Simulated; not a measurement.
# MnBr2O2H4, a composed functional: a self-consistent calculation at fixed positions

Program: an electronic-structure code (development build), plane waves with its own PAW datasets. The cell is a known structure type with other elements put in, then strained and with its atoms displaced. It was generated, and needn't be a real material.

## Input

Lengths are in Å, energies in eV and positions fractional. Keys for the starting density, mixing and convergence are left out.

```yaml
crystal:
  lattice:
    - [3.745907, 4.655777, 0.080228]
    - [3.794328, -4.696544, -0.108049]
    - [0.579947, -0.081128, -3.763661]
  atoms:
    - { symbol: Mn, position: [0.009081, 0.011759, 0.998216] }
    - { symbol: Br, position: [0.228228, 0.22661, 0.431683] }
    - { symbol: Br, position: [0.756274, 0.760022, 0.565966] }
    - { symbol: O, position: [0.228056, 0.757596, 0.984611] }
    - { symbol: O, position: [0.761325, 0.25864, 0.985502] }
    - { symbol: H, position: [0.41796, 0.786093, 0.891567] }
    - { symbol: H, position: [0.209337, 0.588435, 0.109014] }
    - { symbol: H, position: [0.600856, 0.221924, 0.113956] }
    - { symbol: H, position: [0.784329, 0.414683, 0.872681] }
kpoints:
  mp_grid: { grid: [3, 3, 5], shift: [0.5, 0.0, 0.0] }
magnetization:
  spin_polarized: false
scf:
  occupations: { method: fermi_dirac, width: 0.0167 }
  lower_state_search: "off"
hamiltonian:
  pseudopotentials: { kind: paw }
  xc: { exchange: slater, correlation: none }
basis:
  ecutwfc: 420
```

## Result

- Free energy: -10135.1856 eV per cell, -1126.1317 eV per atom (its zero depends on the PAW datasets)
- Energy extrapolated to zero smearing: -10135.1765 eV per cell
- Valence electrons: 45
- k-points at the start of the run: 23
- Spin: not polarised

Electrons near each atom are the smooth valence density's integral over a sphere (radii in Å: Mn 1.40, Br 1.40, O 0.95, H 0.66). The spheres may overlap, only waves up to 11 Å⁻¹ are summed, and the values aren't ionic charges.

| Atom | Electrons |
|---|---|
| Mn 1 | 14.15 |
| Br 2 | 6.04 |
| Br 3 | 6.00 |
| O 4 | 5.73 |
| O 5 | 5.89 |
| H 6 | 0.69 |
| H 7 | 0.85 |
| H 8 | 0.91 |
| H 9 | 1.05 |

Long-wave Fourier components of the smooth valence density, as its integral over the cell times exp(-iG·r), in electrons:

| h k l | d, Å | Re | Im |
|---|---|---|---|
| 0 1 0 | 5.837 | 13.4 | -0.91 |
| 1 0 0 | 5.813 | 14.5 | -0.57 |
| 1 -1 0 | 4.673 | 9.54 | -0.62 |
| 0 0 1 | 3.759 | 16.0 | 1.07 |
| 1 1 0 | 3.724 | 14.6 | -2.45 |
| 0 1 1 | 3.397 | 6.68 | -0.92 |
| 1 0 1 | 3.305 | 7.82 | -0.57 |
| 1 0 -1 | 3.027 | 13.0 | -0.64 |
| 1 -1 -1 | 2.989 | -4.55 | 0.17 |
| 0 1 -1 | 2.967 | 11.7 | -0.83 |
| 0 2 0 | 2.918 | -4.34 | -1.04 |
| 2 0 0 | 2.906 | -4.17 | -2.35 |
| 1 1 1 | 2.879 | 24.2 | -0.20 |
| 1 -2 0 | 2.878 | 11.4 | 0.81 |

This state isn't known to be the ground state.
